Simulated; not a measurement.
# Mg2Ge2Ba, a composed functional: a self-consistent calculation at fixed positions

Program: an electronic-structure code (development build), plane waves with its own PAW datasets. The cell is a known structure type with other elements put in, at an estimated volume. It was generated, and needn't be a real material.

## Input

Lengths are in Å, energies in eV and positions fractional. Keys for the starting density, mixing and convergence are left out.

```yaml
crystal:
  lattice:
    - [2.235662, 3.872279, 0.0]
    - [-2.235662, 3.872279, 0.0]
    - [0.0, 0.0, 7.592814]
  atoms:
    - { symbol: Mg, position: [0.3333, 0.3334, 0.6247] }
    - { symbol: Mg, position: [0.6667, 0.6666, 0.3753] }
    - { symbol: Ge, position: [0.3333, 0.3334, 0.268] }
    - { symbol: Ge, position: [0.6667, 0.6666, 0.732] }
    - { symbol: Ba, position: [0.0, 0.0, 0.0] }
kpoints:
  mp_grid: { grid: [5, 5, 3], shift: [0.0, 0.0, 0.0] }
magnetization:
  spin_polarized: false
scf:
  occupations: { method: fermi_dirac }
  lower_state_search: "off"
hamiltonian:
  pseudopotentials: { kind: paw }
  xc: { exchange: { pbe: 0.42, rpbe: 0.58 }, correlation: pbesol }
basis:
  ecutwfc: 420
```

## Result

- Free energy: -18430.3848 eV per cell, -3686.0770 eV per atom (its zero depends on the PAW datasets)
- Energy extrapolated to zero smearing: -18430.3226 eV per cell
- Valence electrons: 58
- k-points at the start of the run: 24
- Spin: not polarised

Electrons near each atom are the smooth valence density's integral over a sphere (radii in Å: Mg 1.40, Ge 1.40, Ba 1.40). The spheres may overlap, only waves up to 11 Å⁻¹ are summed, and the values aren't ionic charges.

| Atom | Electrons |
|---|---|
| Mg 1 | 9.00 |
| Mg 2 | 9.00 |
| Ge 3 | 12.98 |
| Ge 4 | 12.98 |
| Ba 5 | 7.43 |

Long-wave Fourier components of the smooth valence density, as the integral over the cell of the density times exp(-iG·r), in electrons:

| h k l | d, Å | Re | Im |
|---|---|---|---|
| 0 0 1 | 7.593 | -7.91 | 0.00 |
| 0 1 0 | 3.872 | -13.9 | 0.00 |
| 1 0 0 | 3.872 | -13.9 | 0.00 |
| 1 1 0 | 3.872 | -13.9 | 0.00 |
| 0 0 2 | 3.796 | -16.4 | 0.00 |
| 0 1 1 | 3.450 | 1.95 | 0.00 |
| 0 1 -1 | 3.450 | 19.7 | 0.00 |
| 1 0 1 | 3.450 | 1.94 | 0.00 |
| 1 0 -1 | 3.450 | 19.7 | 0.00 |
| 1 1 1 | 3.450 | 19.7 | 0.00 |
| 1 1 -1 | 3.450 | 1.94 | 0.00 |
| 0 1 2 | 2.711 | 3.44 | 0.00 |
| 0 1 -2 | 2.711 | 19.8 | 0.00 |
| 1 0 2 | 2.711 | 3.43 | 0.00 |

This state isn't known to be the ground state.
